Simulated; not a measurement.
# Bi4Pt6S4, PBE: a self-consistent calculation at fixed positions

Program: an electronic-structure code (development build), plane waves with its own PAW datasets. The cell is disordered. It was generated, and needn't be a real material.

## Input

Lengths are in Å, energies in eV and positions fractional. Keys for the starting density, mixing and convergence are left out.

```yaml
crystal:
  lattice:
    - [6.15338, -0.086553, 0.997092]
    - [0.672346, 6.785357, 1.524574]
    - [0.33345, -0.904393, 7.227835]
  atoms:
    - { symbol: Bi, position: [0.983958, 0.528781, 0.980097] }
    - { symbol: Bi, position: [0.983878, 0.756071, 0.600031] }
    - { symbol: Bi, position: [0.544852, 0.35397, 0.260844] }
    - { symbol: Bi, position: [0.957115, 0.147, 0.380914] }
    - { symbol: Pt, position: [0.793295, 0.182421, 0.911982] }
    - { symbol: Pt, position: [0.605854, 0.822161, 0.983517] }
    - { symbol: Pt, position: [0.244856, 0.360197, 0.635982] }
    - { symbol: Pt, position: [0.689213, 0.45185, 0.610102] }
    - { symbol: Pt, position: [0.551044, 0.955217, 0.545359] }
    - { symbol: Pt, position: [0.232567, 0.142035, 0.995809] }
    - { symbol: S, position: [0.748645, 0.69501, 0.299976] }
    - { symbol: S, position: [0.233184, 0.832159, 0.244281] }
    - { symbol: S, position: [0.257389, 0.810647, 0.83355] }
    - { symbol: S, position: [0.109407, 0.505638, 0.320763] }
kpoints:
  mp_grid: { grid: [3, 3, 3], shift: [0.5, 0.5, 0.0] }
magnetization:
  spin_polarized: false
scf:
  occupations: { method: fermi_dirac }
  lower_state_search: "off"
hamiltonian:
  pseudopotentials: { kind: paw }
  xc: pbe
basis:
  ecutwfc: 420
```

## Result

- Free energy: -128325.7254 eV per cell, -9166.1232 eV per atom (its zero depends on the PAW datasets)
- Energy extrapolated to zero smearing: -128325.5589 eV per cell
- Valence electrons: 192
- k-points at the start of the run: 14
- Spin: not polarised

Electrons near each atom are the smooth valence density's integral over a sphere (radii in Å: Bi 1.40, Pt 1.40, S 1.32). The spheres may overlap, only waves up to 11 Å⁻¹ are summed, and the values aren't ionic charges.

| Atom | Electrons |
|---|---|
| Bi 1 | 12.83 |
| Bi 2 | 12.82 |
| Bi 3 | 12.73 |
| Bi 4 | 12.80 |
| Pt 5 | 16.69 |
| Pt 6 | 16.73 |
| Pt 7 | 16.75 |
| Pt 8 | 16.76 |
| Pt 9 | 16.68 |
| Pt 10 | 16.73 |
| S 11 | 5.25 |
| S 12 | 5.23 |
| S 13 | 5.21 |
| S 14 | 5.38 |

Long-wave Fourier components of the smooth valence density, as its integral over the cell times exp(-iG·r), in electrons:

| h k l | d, Å | Re | Im |
|---|---|---|---|
| 0 0 1 | 7.114 | -1.58 | 15.3 |
| 0 1 0 | 6.918 | -0.94 | -16.9 |
| 1 0 0 | 6.072 | 1.95 | 14.5 |
| 0 1 1 | 5.167 | 9.99 | -4.32 |
| 1 0 1 | 5.143 | 2.68 | -1.91 |
| 1 1 0 | 4.804 | -19.1 | -6.47 |
| 0 1 -1 | 4.776 | 12.8 | 0.54 |
| 1 1 1 | 4.436 | -12.7 | -28.3 |
| 1 -1 0 | 4.356 | -3.34 | 2.37 |
| 1 0 -1 | 4.227 | 5.53 | -4.69 |
| 1 -1 1 | 3.876 | -9.53 | 1.23 |
| 1 1 -1 | 3.643 | -4.95 | -5.06 |
| 1 -1 -1 | 3.573 | -3.15 | 13.8 |
| 0 0 2 | 3.557 | 35.0 | -5.92 |

This state isn't known to be the ground state.
